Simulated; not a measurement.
# O10La3Re2, PBE: a self-consistent calculation at fixed positions

Program: an electronic-structure code (development build), plane waves with its own PAW datasets. The cell is a slab in vacuum. It was generated, and needn't be a real material.

## Input

Lengths are in Å, energies in eV and positions fractional. Keys for the starting density, mixing and convergence are left out.

```yaml
crystal:
  lattice:
    - [5.494064, 0.0, 0.0]
    - [0.150887, 5.519005, 0.0]
    - [0.0, 0.0, 14.184651]
  atoms:
    - { symbol: O, position: [0.678257, 0.682795, 0.008613] }
    - { symbol: O, position: [0.619711, 0.736554, 0.452998] }
    - { symbol: O, position: [0.963209, 0.001625, 0.093845] }
    - { symbol: O, position: [0.339958, 0.437843, 0.365911] }
    - { symbol: La, position: [0.574619, 0.172002, 0.464863] }
    - { symbol: La, position: [0.050044, 0.69536, 0.464969] }
    - { symbol: O, position: [0.492917, 0.986256, 0.127203] }
    - { symbol: O, position: [0.338104, 0.900442, 0.32552] }
    - { symbol: O, position: [0.815598, 0.414346, 0.333521] }
    - { symbol: O, position: [0.966596, 0.518956, 0.133856] }
    - { symbol: La, position: [0.159173, 0.206552, 0.224906] }
    - { symbol: Re, position: [0.739223, 0.762964, 0.145417], spin: 2.0 }
    - { symbol: Re, position: [0.569315, 0.664139, 0.317392], spin: 2.0 }
    - { symbol: O, position: [0.824771, 0.892871, 0.276779] }
    - { symbol: O, position: [0.488161, 0.517445, 0.182914] }
kpoints:
  mp_grid: { grid: [4, 3, 1], shift: [0.0, 0.5, 0.0] }
magnetization:
  spin_polarized: true
scf:
  occupations: { method: fermi_dirac, width: 0.0259 }
hamiltonian:
  pseudopotentials: { kind: paw }
  xc: pbe
basis:
  ecutwfc: 420
```

## Result

- Free energy: -46162.4506 eV per cell, -3077.4967 eV per atom (its zero depends on the PAW datasets)
- Energy extrapolated to zero smearing: -46162.4449 eV per cell
- Valence electrons: 123
- k-points at the start of the run: 7
- Spin: collinear
- Total spin moment of the cell: about 1.1 μB

Electrons near each atom are the smooth valence density's integral over a sphere (radii in Å: O 0.95, La 1.40, Re 1.40). The spheres may overlap, only waves up to 11 Å⁻¹ are summed, and the values aren't ionic charges. The spin moments are the program's own, from other spheres that don't overlap.

| Atom | Electrons | Spin moment, μB |
|---|---|---|
| O 1 | 5.33 | 0.85 |
| O 2 | 5.72 | 0.00 |
| O 3 | 5.56 | 0.09 |
| O 4 | 5.76 | 0.00 |
| La 5 | 8.17 | -0.01 |
| La 6 | 8.14 | -0.01 |
| O 7 | 5.64 | 0.07 |
| O 8 | 5.79 | 0.00 |
| O 9 | 5.67 | 0.00 |
| O 10 | 5.69 | 0.05 |
| La 11 | 8.16 | 0.00 |
| Re 12 | 14.60 | -0.03 |
| Re 13 | 14.72 | -0.02 |
| O 14 | 5.70 | -0.01 |
| O 15 | 5.61 | 0.00 |

Long-wave Fourier components of the smooth valence density, as the integral over the cell of the density times exp(-iG·r), in electrons:

| h k l | d, Å | Re | Im |
|---|---|---|---|
| 0 0 1 | 14.185 | -10.2 | -79.7 |
| 0 0 2 | 7.092 | -8.43 | 1.07 |
| 0 1 0 | 5.519 | -5.79 | 29.1 |
| 1 0 0 | 5.492 | -14.7 | 22.7 |
| 0 1 1 | 5.143 | 23.0 | 7.61 |
| 0 1 -1 | 5.143 | -10.7 | -1.58 |
| 1 0 1 | 5.122 | 20.9 | 17.7 |
| 1 0 -1 | 5.122 | -2.61 | -2.23 |
| 0 0 3 | 4.728 | -8.70 | -16.7 |
| 0 1 2 | 4.356 | 3.51 | -7.72 |
| 0 1 -2 | 4.356 | 1.56 | 12.8 |
| 1 0 2 | 4.342 | 9.24 | -7.98 |
| 1 0 -2 | 4.342 | -5.21 | 17.3 |
| 1 1 0 | 3.947 | -18.6 | -11.2 |

This state isn't known to be the ground state.
